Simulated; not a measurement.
# Ba2O6NaOs, ωPBEh: a self-consistent calculation at fixed positions

Program: an electronic-structure code (development build), plane waves with its own PAW datasets. The cell is strained, with displaced atoms. It was generated, and needn't be a real material.

## Input

Lengths are in Å, energies in eV and positions fractional. Keys for the starting density, mixing and convergence are left out.

```yaml
crystal:
  lattice:
    - [-0.001387, 4.20075, 4.214853]
    - [4.196598, 0.007417, 4.206049]
    - [4.209977, 4.205326, -0.005963]
  atoms:
    - { symbol: Ba, position: [0.247572, 0.247398, 0.252914] }
    - { symbol: Ba, position: [0.74618, 0.747195, 0.752355] }
    - { symbol: O, position: [0.768115, 0.226482, 0.229201] }
    - { symbol: O, position: [0.228568, 0.764473, 0.227967] }
    - { symbol: O, position: [0.226626, 0.772207, 0.768724] }
    - { symbol: O, position: [0.777991, 0.218349, 0.776843] }
    - { symbol: O, position: [0.223876, 0.216505, 0.783402] }
    - { symbol: O, position: [0.775973, 0.76396, 0.233532] }
    - { symbol: Na, position: [0.496006, 0.499593, 0.50031] }
    - { symbol: Os, position: [0.999828, 0.99558, 0.005851] }
kpoints:
  mp_grid: { grid: [2, 2, 2], shift: [0, 0, 0] }
magnetization:
  spin_polarized: false
scf:
  occupations: { method: fermi_dirac }
hamiltonian:
  pseudopotentials: { kind: paw }
  xc: wpbeh
basis:
  ecutwfc: 420
```

## Result

The hybrid ran on the mesh above. Its free energy and density were then corrected to a 4×4×4 mesh, by adding the change that a PBE run showed between the two meshes.

- Free energy: -28171.3159 eV per cell, -2817.1316 eV per atom (its zero depends on the PAW datasets)
- Valence electrons: 81
- k-points at the start of the run: 8
- Spin: not polarised

Electrons near each atom are the smooth valence density's integral over a sphere (radii in Å: Ba 1.40, O 0.95, Na 1.40, Os 1.40). The spheres may overlap, only waves up to 11 Å⁻¹ are summed, and the values aren't ionic charges.

| Atom | Electrons |
|---|---|
| Ba 1 | 7.30 |
| Ba 2 | 7.30 |
| O 3 | 5.70 |
| O 4 | 5.71 |
| O 5 | 5.69 |
| O 6 | 5.71 |
| O 7 | 5.72 |
| O 8 | 5.69 |
| Na 9 | 8.56 |
| Os 10 | 15.87 |

Long-wave Fourier components of the smooth valence density, as the integral over the cell of the density times exp(-iG·r), in electrons:

| h k l | d, Å | Re | Im |
|---|---|---|---|
| 0 0 1 | 4.865 | 9.12 | -0.54 |
| 1 0 0 | 4.858 | 9.25 | -0.19 |
| 1 1 1 | 4.856 | 9.47 | -0.17 |
| 0 1 0 | 4.845 | 9.15 | 0.54 |
| 1 1 0 | 4.213 | 19.0 | 0.08 |
| 0 1 1 | 4.204 | 18.8 | 0.29 |
| 1 0 1 | 4.199 | 18.9 | -0.22 |
| 1 0 -1 | 2.981 | 13.7 | 0.15 |
| 2 1 1 | 2.975 | 13.9 | 0.89 |
| 1 1 2 | 2.975 | 13.7 | -0.93 |
| 0 1 -1 | 2.973 | 13.8 | -0.80 |
| 1 2 1 | 2.971 | 13.7 | 0.39 |
| 1 -1 0 | 2.967 | 13.7 | -0.08 |
| 1 1 -1 | 2.542 | -0.58 | -0.07 |

This state isn't known to be the ground state.
